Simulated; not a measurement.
# Si4Ru2Pr2, r2SCAN: a self-consistent calculation at fixed positions

Program: an electronic-structure code (development build), plane waves with its own PAW datasets. The cell matches entry 1533079 of the Crystallography Open Database, at 0.975 times its volume per atom.

## Input

Lengths are in Å, energies in eV and positions fractional. Keys for the starting density, mixing and convergence are left out.

```yaml
crystal:
  lattice:
    - [4.4335953, 0.0, 0.0]
    - [0.0, 4.02206722, 0.0]
    - [-1.74465099, 0.0, 8.01511922]
  atoms:
    - { symbol: Si, position: [0.0336, 0.25, 0.0899] }
    - { symbol: Si, position: [0.9664, 0.75, 0.9101] }
    - { symbol: Ru, position: [0.1179, 0.25, 0.3877] }
    - { symbol: Ru, position: [0.8821, 0.75, 0.6123] }
    - { symbol: Pr, position: [0.4122, 0.25, 0.7988] }
    - { symbol: Pr, position: [0.5878, 0.75, 0.2012] }
    - { symbol: Si, position: [0.6697, 0.25, 0.4926] }
    - { symbol: Si, position: [0.3303, 0.75, 0.5074] }
kpoints:
  mp_grid: { grid: [4, 5, 3], shift: [0.5, 0.0, 0.5] }
magnetization:
  spin_polarized: true
scf:
  occupations: { method: gaussian, width: 0.0339 }
hamiltonian:
  pseudopotentials: { kind: paw }
  xc: r2scan
basis:
  ecutwfc: 500
```

## Result

- Free energy: -28242.0096 eV per cell, -3530.2512 eV per atom (its zero depends on the PAW datasets)
- Energy extrapolated to zero smearing: -28242.0090 eV per cell
- Valence electrons: 74
- k-points at the start of the run: 18
- Spin: collinear
- Total spin moment of the cell: about 4.3 μB

Electrons near each atom are the smooth valence density's integral over a sphere (radii in Å: Si 1.40, Ru 1.40, Pr 1.40). The spheres may overlap, only waves up to 11 Å⁻¹ are summed, and the values aren't ionic charges. The spin moments are the program's own, from other spheres that don't overlap.

| Atom | Electrons | Spin moment, μB |
|---|---|---|
| Si 1 | 3.55 | -0.01 |
| Si 2 | 3.55 | -0.01 |
| Ru 3 | 15.64 | -0.03 |
| Ru 4 | 15.64 | -0.03 |
| Pr 5 | 10.47 | 2.04 |
| Pr 6 | 10.47 | 2.04 |
| Si 7 | 4.15 | 0.00 |
| Si 8 | 4.15 | 0.00 |

Long-wave Fourier components of the smooth valence density, as its integral over the cell times exp(-iG·r), in electrons:

| h k l | d, Å | Re | Im |
|---|---|---|---|
| 0 0 1 | 8.015 | -16.8 | 0.00 |
| 1 0 0 | 4.332 | 6.35 | 0.00 |
| 1 0 -1 | 4.203 | -9.52 | 0.00 |
| 0 0 2 | 4.008 | -3.42 | 0.00 |
| 0 1 1 | 3.595 | -3.17 | 0.00 |
| 0 1 -1 | 3.595 | 3.17 | 0.00 |
| 1 0 1 | 3.511 | -14.8 | 0.00 |
| 1 0 -2 | 3.314 | -6.03 | 0.00 |
| 1 1 0 | 2.948 | -17.2 | 0.00 |
| 1 -1 0 | 2.948 | 17.2 | 0.00 |
| 1 1 -1 | 2.906 | 24.6 | 0.00 |
| 1 -1 -1 | 2.906 | -24.6 | 0.00 |
| 0 1 2 | 2.839 | 22.5 | 0.00 |
| 0 1 -2 | 2.839 | -22.5 | 0.00 |

This state isn't known to be the ground state. An open f shell has many self-consistent states, and a run often ends in a higher one.
